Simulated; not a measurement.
# As2Cl2Na2, PBE: a self-consistent calculation at fixed positions

Program: an electronic-structure code (development build), plane waves with its own PAW datasets. The cell is a known structure type with other elements put in, then strained and with its atoms displaced. It was generated, and needn't be a real material.

## Input

Lengths are in Å, energies in eV and positions fractional. Keys for the starting density, mixing and convergence are left out.

```yaml
crystal:
  lattice:
    - [3.928727, 0.043737, -0.08405]
    - [0.043737, 3.843112, 0.008341]
    - [-0.176773, 0.017544, 8.490915]
  atoms:
    - { symbol: As, position: [0.988451, 0.010984, 0.983718] }
    - { symbol: As, position: [0.486433, 0.500354, 0.998648] }
    - { symbol: Cl, position: [0.502489, 0.001522, 0.629755] }
    - { symbol: Cl, position: [0.007559, 0.516901, 0.366837] }
    - { symbol: Na, position: [0.46976, 0.005459, 0.254787] }
    - { symbol: Na, position: [0.006075, 0.485889, 0.753401] }
kpoints:
  mp_grid: { grid: [5, 5, 2], shift: [0.0, 0.0, 0.0] }
magnetization:
  spin_polarized: false
scf:
  occupations: { method: gaussian, width: 0.0628 }
  lower_state_search: "off"
hamiltonian:
  pseudopotentials: { kind: paw }
  xc: pbe
basis:
  ecutwfc: 420
```

## Result

- Free energy: -14847.5354 eV per cell, -2474.5892 eV per atom (its zero depends on the PAW datasets)
- Energy extrapolated to zero smearing: -14847.5325 eV per cell
- Valence electrons: 62
- k-points at the start of the run: 26
- Spin: not polarised

Electrons near each atom are the smooth valence density's integral over a sphere (radii in Å: As 1.40, Cl 1.28, Na 1.40). The spheres may overlap, only waves up to 11 Å⁻¹ are summed, and the values aren't ionic charges.

| Atom | Electrons |
|---|---|
| As 1 | 13.84 |
| As 2 | 13.84 |
| Cl 3 | 6.14 |
| Cl 4 | 6.15 |
| Na 5 | 8.31 |
| Na 6 | 8.39 |

Long-wave Fourier components of the smooth valence density, as its integral over the cell times exp(-iG·r), in electrons:

| h k l | d, Å | Re | Im |
|---|---|---|---|
| 0 0 1 | 8.485 | 19.1 | 1.46 |
| 0 0 2 | 4.243 | 7.82 | 3.39 |
| 1 0 0 | 3.925 | 0.15 | -1.98 |
| 0 1 0 | 3.842 | 0.00 | -1.22 |
| 1 0 -1 | 3.621 | 1.75 | -8.63 |
| 0 1 1 | 3.507 | 0.30 | -7.71 |
| 1 0 1 | 3.507 | -0.95 | 8.57 |
| 0 1 -1 | 3.494 | -1.37 | 5.67 |
| 1 0 -2 | 2.944 | -0.63 | -7.21 |
| 0 1 2 | 2.855 | -0.31 | -4.47 |
| 0 1 -2 | 2.841 | 0.09 | 4.67 |
| 0 0 3 | 2.828 | 23.9 | 3.30 |
| 1 0 2 | 2.822 | -0.27 | 9.46 |
| 1 1 0 | 2.777 | -0.04 | 0.05 |

This state isn't known to be the ground state.
